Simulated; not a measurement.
# BRhCCe, r2SCAN: a self-consistent calculation at fixed positions

Program: an electronic-structure code (development build), plane waves with its own PAW datasets. The system is an isolated atom, molecule or cluster in a periodic box.

## Input

Lengths are in Å, energies in eV and positions fractional. Keys for the starting density, mixing and convergence are left out.

```yaml
crystal:
  lattice:
    - [11.811145, 0.0, 0.0]
    - [0.0, 12.858787, 0.0]
    - [0.0, 0.0, 12.98211]
  atoms:
    - { symbol: B, position: [0.563019491, 0.597007192, 0.514201545] }
    - { symbol: Rh, position: [0.436980509, 0.502698385, 0.602434415] }
    - { symbol: C, position: [0.539869705, 0.598621541, 0.408264977] }
    - { symbol: Ce, position: [0.479584337, 0.401378459, 0.397565585] }
kpoints:
  mp_grid: { grid: [1, 1, 1], shift: [0.0, 0.0, 0.0] }
magnetization:
  spin_polarized: false
scf:
  occupations: { method: gaussian, width: 0.0656 }
  lower_state_search: standard
hamiltonian:
  pseudopotentials: { kind: paw }
  xc: r2scan
basis:
  ecutwfc: 500
```

## Result

- Free energy: -13402.2641 eV per cell, -3350.5660 eV per atom (its zero depends on the PAW datasets)
- Energy extrapolated to zero smearing: -13402.2338 eV per cell
- Valence electrons: 36
- k-points at the start of the run: 1
- Spin: not polarised

Electrons near each atom are the smooth valence density's integral over a sphere (radii in Å: B 1.15, Rh 1.40, C 1.06, Ce 1.40). The spheres may overlap, only waves up to 11 Å⁻¹ are summed, and the values aren't ionic charges.

| Atom | Electrons |
|---|---|
| B 1 | 3.00 |
| Rh 2 | 15.93 |
| C 3 | 3.68 |
| Ce 4 | 9.26 |

Long-wave Fourier components of the smooth valence density, as its integral over the cell times exp(-iG·r), in electrons:

| h k l | d, Å | Re | Im |
|---|---|---|---|
| 0 0 1 | 12.982 | -28.5 | 1.58 |
| 0 1 0 | 12.859 | -31.3 | -1.62 |
| 1 0 0 | 11.811 | -32.6 | -5.50 |
| 0 1 1 | 9.136 | 22.5 | -2.29 |
| 0 1 -1 | 9.136 | 27.1 | 3.99 |
| 1 0 1 | 8.736 | 29.2 | 3.08 |
| 1 0 -1 | 8.736 | 22.5 | 5.17 |
| 1 1 0 | 8.699 | 26.6 | 7.14 |
| 1 -1 0 | 8.699 | 30.2 | 3.76 |
| 1 1 1 | 7.226 | -22.1 | -1.81 |
| 1 1 -1 | 7.226 | -19.8 | -8.35 |
| 1 -1 1 | 7.226 | -29.5 | -1.41 |
| 1 -1 -1 | 7.226 | -18.4 | -4.96 |
| 0 0 2 | 6.491 | 11.2 | -3.02 |

This state isn't known to be the ground state.
